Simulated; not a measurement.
# Ca2Ir2O6, r2SCAN +U: a self-consistent calculation at fixed positions

Program: an electronic-structure code (development build), plane waves with its own PAW datasets. The cell is a slab in vacuum. It was generated, and needn't be a real material.

## Input

Lengths are in Å, energies in eV and positions fractional. Keys for the starting density, mixing and convergence are left out.

```yaml
crystal:
  lattice:
    - [5.418634, 0.0, 0.0]
    - [-0.133775, 7.021152, 0.0]
    - [0.0, 0.0, 19.43575503]
  atoms:
    - { symbol: Ca, position: [0.513141, 0.017678, 0.4373383] }
    - { symbol: Ca, position: [0.590339, 0.509082, 0.51676871] }
    - { symbol: Ir, position: [0.159086, 0.758973, 0.5626617], spin: 1.0 }
    - { symbol: Ir, position: [0.176647, 0.285681, 0.55974154], spin: -1.0 }
    - { symbol: O, position: [0.322656, 0.011303, 0.54769465] }
    - { symbol: O, position: [0.042324, 0.504961, 0.56034471] }
    - { symbol: O, position: [0.803357, 0.820059, 0.48212063] }
    - { symbol: O, position: [0.253638, 0.320455, 0.45338388] }
    - { symbol: O, position: [0.837421, 0.181591, 0.48843856] }
    - { symbol: O, position: [0.301181, 0.691738, 0.44615186] }
kpoints:
  mp_grid: { grid: [4, 3, 1], shift: [0.0, 0.5, 0.0] }
magnetization:
  spin_polarized: true
scf:
  occupations: { method: fermi_dirac }
hamiltonian:
  pseudopotentials: { kind: paw }
  xc: r2scan
  hubbard:
    projectors: all-electron-ortho-atomic
    sites: [{ species: Ir, l: d, u_eff: 0.92 }]
efield:
  axis: 3
  dipole_correction: true
basis:
  ecutwfc: 500
```

## Result

- Free energy: -30938.4422 eV per cell, -3093.8442 eV per atom (its zero depends on the PAW datasets)
- Energy extrapolated to zero smearing: -30938.3810 eV per cell
- Valence electrons: 90
- k-points at the start of the run: 7
- Spin: collinear
- Total spin moment of the cell: about 2.5 μB

Electrons near each atom are the smooth valence density's integral over a sphere (radii in Å: Ca 1.40, Ir 1.40, O 0.95). The spheres may overlap, only waves up to 11 Å⁻¹ are summed, and the values aren't ionic charges. The spin moments are the program's own, from other spheres that don't overlap.

| Atom | Electrons | Spin moment, μB |
|---|---|---|
| Ca 1 | 8.43 | -0.01 |
| Ca 2 | 8.39 | -0.02 |
| Ir 3 | 15.82 | 1.06 |
| Ir 4 | 16.25 | -0.76 |
| O 5 | 5.63 | 0.06 |
| O 6 | 5.93 | -0.10 |
| O 7 | 5.38 | 0.87 |
| O 8 | 5.43 | 0.23 |
| O 9 | 5.38 | 0.33 |
| O 10 | 5.36 | 0.93 |

Long-wave Fourier components of the smooth valence density, as its integral over the cell times exp(-iG·r), in electrons:

| h k l | d, Å | Re | Im |
|---|---|---|---|
| 0 0 1 | 19.436 | -84.4 | 8.99 |
| 0 0 2 | 9.718 | 68.8 | -15.8 |
| 0 1 0 | 7.021 | -2.21 | -0.02 |
| 0 1 1 | 6.604 | 1.95 | -3.99 |
| 0 1 -1 | 6.604 | 2.44 | 4.44 |
| 0 0 3 | 6.479 | -47.1 | 19.0 |
| 0 1 2 | 5.691 | -1.80 | 6.85 |
| 0 1 -2 | 5.691 | -2.49 | -8.31 |
| 1 0 0 | 5.418 | 5.17 | -26.9 |
| 1 0 1 | 5.219 | 3.82 | 32.7 |
| 1 0 -1 | 5.219 | -12.9 | 15.4 |
| 0 0 4 | 4.859 | 23.6 | -18.4 |
| 0 1 3 | 4.761 | 1.83 | -8.15 |
| 0 1 -3 | 4.761 | 2.31 | 10.8 |

A later search on this cell and these settings reached a state 1.4 meV per atom lower, so the state above isn't the ground state.
